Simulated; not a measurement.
# Se2Bi4O4, PBE: a self-consistent calculation at fixed positions

Program: an electronic-structure code (development build), plane waves with its own PAW datasets. The cell is strained, with displaced atoms. It was generated, and needn't be a real material. It carries a charge of -1 e.

## Input

Lengths are in Å, energies in eV and positions fractional. Keys for the starting density, mixing and convergence are left out.

```yaml
crystal:
  lattice:
    - [-1.987352, 1.969097, 6.171481]
    - [3.913496, -0.047901, -0.004239]
    - [-0.095802, 7.674808, 0.033701]
  atoms:
    - { symbol: Se, position: [0.002664, 0.987795, 0.017822], spin: 0.1 }
    - { symbol: Se, position: [0.000953, 0.999262, 0.494171], spin: 0.1 }
    - { symbol: Bi, position: [0.722231, 0.355733, 0.309626], spin: 0.1 }
    - { symbol: Bi, position: [0.705832, 0.358054, 0.835941], spin: 0.1 }
    - { symbol: Bi, position: [0.303972, 0.66036, 0.168323], spin: 0.1 }
    - { symbol: Bi, position: [0.274799, 0.610197, 0.676875], spin: 0.1 }
    - { symbol: O, position: [0.004256, 0.013828, 0.270591], spin: 0.1 }
    - { symbol: O, position: [0.987867, 0.986779, 0.733929], spin: 0.1 }
    - { symbol: O, position: [0.995853, 0.473435, 0.992152], spin: 0.1 }
    - { symbol: O, position: [0.997338, 0.502028, 0.496647], spin: 0.1 }
kpoints:
  mp_grid: { grid: [3, 5, 3], shift: [0.5, 0.0, 0.0] }
magnetization:
  spin_polarized: true
scf:
  occupations: { method: fermi_dirac, width: 0.0452 }
hamiltonian:
  pseudopotentials: { kind: paw }
  xc: pbe
basis:
  ecutwfc: 420
total_charge: -1.0
```

## Result

- Free energy: -62768.6514 eV per cell, -6276.8651 eV per atom (its zero depends on the PAW datasets)
- Energy extrapolated to zero smearing: -62768.6367 eV per cell
- Valence electrons: 117
- k-points at the start of the run: 23
- Spin: collinear, with every site's spin moment under 0.01 μB

Electrons near each atom are the smooth valence density's integral over a sphere (radii in Å: Se 1.40, Bi 1.40, O 0.95). The spheres may overlap, only waves up to 11 Å⁻¹ are summed, and the values aren't ionic charges.

| Atom | Electrons |
|---|---|
| Se 1 | 15.53 |
| Se 2 | 16.48 |
| Bi 3 | 12.73 |
| Bi 4 | 12.69 |
| Bi 5 | 12.75 |
| Bi 6 | 12.69 |
| O 7 | 5.89 |
| O 8 | 5.74 |
| O 9 | 5.73 |
| O 10 | 5.73 |

Long-wave Fourier components of the smooth valence density, as the integral over the cell of the density times exp(-iG·r), in electrons:

| h k l | d, Å | Re | Im |
|---|---|---|---|
| 0 0 1 | 7.308 | 1.18 | -2.63 |
| 1 0 0 | 6.161 | 38.9 | 0.37 |
| 1 0 1 | 5.631 | -2.19 | 0.26 |
| 1 0 -1 | 4.131 | -4.09 | 1.88 |
| 1 -1 0 | 3.731 | 1.69 | 0.33 |
| 0 1 0 | 3.727 | 0.07 | -0.53 |
| 1 0 2 | 3.672 | -0.28 | -1.49 |
| 0 0 2 | 3.654 | 2.16 | -1.67 |
| 1 -1 1 | 3.488 | -2.82 | -1.41 |
| 0 1 1 | 3.419 | -0.99 | -3.26 |
| 0 1 -1 | 3.229 | -1.45 | 3.54 |
| 2 0 1 | 3.210 | 0.82 | -1.73 |
| 1 -1 -1 | 3.179 | -1.71 | -1.39 |
| 2 0 0 | 3.080 | 11.1 | 0.87 |

This state isn't known to be the ground state.
